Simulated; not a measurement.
# Cu4Pb2O4, HSE06: a self-consistent calculation at fixed positions

Program: an electronic-structure code (development build), plane waves with its own PAW datasets. The cell is strained, with displaced atoms. It was generated, and needn't be a real material.

## Input

Lengths are in Å, energies in eV and positions fractional. Keys for the starting density, mixing and convergence are left out.

```yaml
crystal:
  lattice:
    - [4.094713, 4.128162, 0.00085]
    - [4.091154, -4.124631, -0.005147]
    - [4.057067, -0.001453, -4.403255]
  atoms:
    - { symbol: Cu, position: [0.015703, 0.006175, 0.977203] }
    - { symbol: Cu, position: [0.00258, 0.002773, 0.555718] }
    - { symbol: Pb, position: [0.315624, 0.586637, 0.802635] }
    - { symbol: Pb, position: [0.645389, 0.370341, 0.225503] }
    - { symbol: O, position: [0.322093, 0.975174, 0.789286] }
    - { symbol: O, position: [0.998827, 0.652445, 0.714926] }
    - { symbol: O, position: [0.650348, 0.026413, 0.209842] }
    - { symbol: O, position: [0.982529, 0.374204, 0.288343] }
    - { symbol: Cu, position: [0.47895, 0.987514, 0.021267] }
    - { symbol: Cu, position: [0.971297, 0.541669, 0.477147] }
kpoints:
  mp_grid: { grid: [2, 2, 3], shift: [0, 0, 0] }
magnetization:
  spin_polarized: false
scf:
  occupations: { method: fermi_dirac }
hamiltonian:
  pseudopotentials: { kind: paw }
  xc: hse06
basis:
  ecutwfc: 420
```

## Result

The hybrid ran on the mesh above. Its free energy and density were then corrected to a 4×4×4 mesh, by adding the change that a PBE run showed between the two meshes.

- Free energy: -52581.1484 eV per cell, -5258.1148 eV per atom (its zero depends on the PAW datasets)
- Valence electrons: 128
- k-points at the start of the run: 8
- Spin: not polarised

Electrons near each atom are the smooth valence density's integral over a sphere (radii in Å: Cu 1.40, Pb 1.40, O 0.95). The spheres may overlap, only waves up to 11 Å⁻¹ are summed, and the values aren't ionic charges.

| Atom | Electrons |
|---|---|
| Cu 1 | 19.45 |
| Cu 2 | 18.93 |
| Pb 3 | 12.07 |
| Pb 4 | 12.13 |
| O 5 | 5.80 |
| O 6 | 5.81 |
| O 7 | 5.73 |
| O 8 | 5.78 |
| Cu 9 | 18.64 |
| Cu 10 | 19.07 |

Long-wave Fourier components of the smooth valence density, as the integral over the cell of the density times exp(-iG·r), in electrons:

| h k l | d, Å | Re | Im |
|---|---|---|---|
| 1 0 0 | 4.866 | 28.1 | -2.30 |
| 0 1 0 | 4.858 | 21.8 | 3.09 |
| 0 1 1 | 4.839 | 12.5 | 4.76 |
| 1 0 1 | 4.837 | -11.2 | 2.59 |
| 0 0 1 | 4.401 | 5.80 | 3.06 |
| 1 -1 0 | 4.126 | -14.7 | -10.4 |
| 1 1 1 | 4.093 | 0.79 | 6.52 |
| 1 -1 -1 | 3.012 | 1.09 | -6.86 |
| 1 1 0 | 3.009 | 5.15 | -0.90 |
| 1 -1 1 | 3.008 | -3.48 | 18.5 |
| 1 1 2 | 2.986 | -3.63 | -10.7 |
| 2 0 1 | 2.907 | -20.8 | -4.27 |
| 0 2 1 | 2.905 | 24.2 | 13.1 |
| 1 0 -1 | 2.626 | -48.6 | -15.3 |

This state isn't known to be the ground state.
